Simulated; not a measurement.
# Pt4Ag8Ba2, r2SCAN: a self-consistent calculation at fixed positions

Program: an electronic-structure code (development build), plane waves with its own PAW datasets. The cell is a crystal's, with a point defect. It was generated, and needn't be a real material.

## Input

Lengths are in Å, energies in eV and positions fractional. Keys for the starting density, mixing and convergence are left out.

```yaml
crystal:
  lattice:
    - [8.037022, 0.132142, 0.213118]
    - [0.132142, 8.250187, -0.086409]
    - [0.113596, -0.046058, 4.498395]
  atoms:
    - { symbol: Pt, position: [0.272863, 0.274762, 0.009302] }
    - { symbol: Pt, position: [0.224242, 0.77788, 0.50615] }
    - { symbol: Pt, position: [0.721858, 0.729958, 0.006227] }
    - { symbol: Ag, position: [0.774449, 0.215603, 0.471417] }
    - { symbol: Ba, position: [0.981623, 0.006919, 0.003467] }
    - { symbol: Ba, position: [0.493247, 0.499876, 0.485694] }
    - { symbol: Pt, position: [0.834629, 0.417322, 0.994082] }
    - { symbol: Ag, position: [0.084365, 0.335139, 0.505007] }
    - { symbol: Ag, position: [0.148219, 0.592386, 0.985698] }
    - { symbol: Ag, position: [0.911005, 0.665974, 0.500315] }
    - { symbol: Ag, position: [0.34463, 0.08927, 0.491574] }
    - { symbol: Ag, position: [0.579082, 0.145535, 0.998263] }
    - { symbol: Ag, position: [0.655903, 0.918824, 0.519374] }
    - { symbol: Ag, position: [0.424793, 0.8471, 0.99321] }
kpoints:
  mp_grid: { grid: [3, 3, 4], shift: [0.0, 0.0, 0.5] }
magnetization:
  spin_polarized: false
scf:
  occupations: { method: cold, width: 0.0675 }
  lower_state_search: "off"
hamiltonian:
  pseudopotentials: { kind: paw }
  xc: r2scan
basis:
  ecutwfc: 500
```

## Result

- Free energy: -122910.2714 eV per cell, -8779.3051 eV per atom (its zero depends on the PAW datasets)
- Energy extrapolated to zero smearing: -122910.2730 eV per cell
- Valence electrons: 244
- k-points at the start of the run: 18
- Spin: not polarised

Electrons near each atom are the smooth valence density's integral over a sphere (radii in Å: Pt 1.40, Ag 1.40, Ba 1.40). The spheres may overlap, only waves up to 11 Å⁻¹ are summed, and the values aren't ionic charges.

| Atom | Electrons |
|---|---|
| Pt 1 | 17.01 |
| Pt 2 | 16.98 |
| Pt 3 | 17.05 |
| Ag 4 | 18.19 |
| Ba 5 | 7.38 |
| Ba 6 | 7.36 |
| Pt 7 | 16.86 |
| Ag 8 | 18.09 |
| Ag 9 | 18.06 |
| Ag 10 | 18.10 |
| Ag 11 | 18.11 |
| Ag 12 | 18.13 |
| Ag 13 | 18.15 |
| Ag 14 | 18.15 |

Long-wave Fourier components of the smooth valence density, as its integral over the cell times exp(-iG·r), in electrons:

| h k l | d, Å | Re | Im |
|---|---|---|---|
| 0 1 0 | 8.245 | 6.29 | 0.01 |
| 1 0 0 | 8.026 | -1.82 | 2.59 |
| 1 1 0 | 5.849 | -49.6 | 3.24 |
| 1 -1 0 | 5.658 | -46.2 | 2.35 |
| 0 0 1 | 4.493 | -2.29 | 0.07 |
| 0 2 0 | 4.123 | -38.7 | -4.35 |
| 2 0 0 | 4.013 | -34.0 | -1.51 |
| 1 0 1 | 4.011 | -16.2 | -0.27 |
| 0 1 -1 | 3.982 | -10.6 | 3.71 |
| 0 1 1 | 3.909 | -20.9 | 3.00 |
| 1 0 -1 | 3.836 | -19.8 | -1.29 |
| 1 2 0 | 3.718 | -3.28 | -0.34 |
| 2 1 0 | 3.656 | 2.68 | 4.04 |
| 1 -2 0 | 3.619 | -7.47 | 3.46 |

This state isn't known to be the ground state.
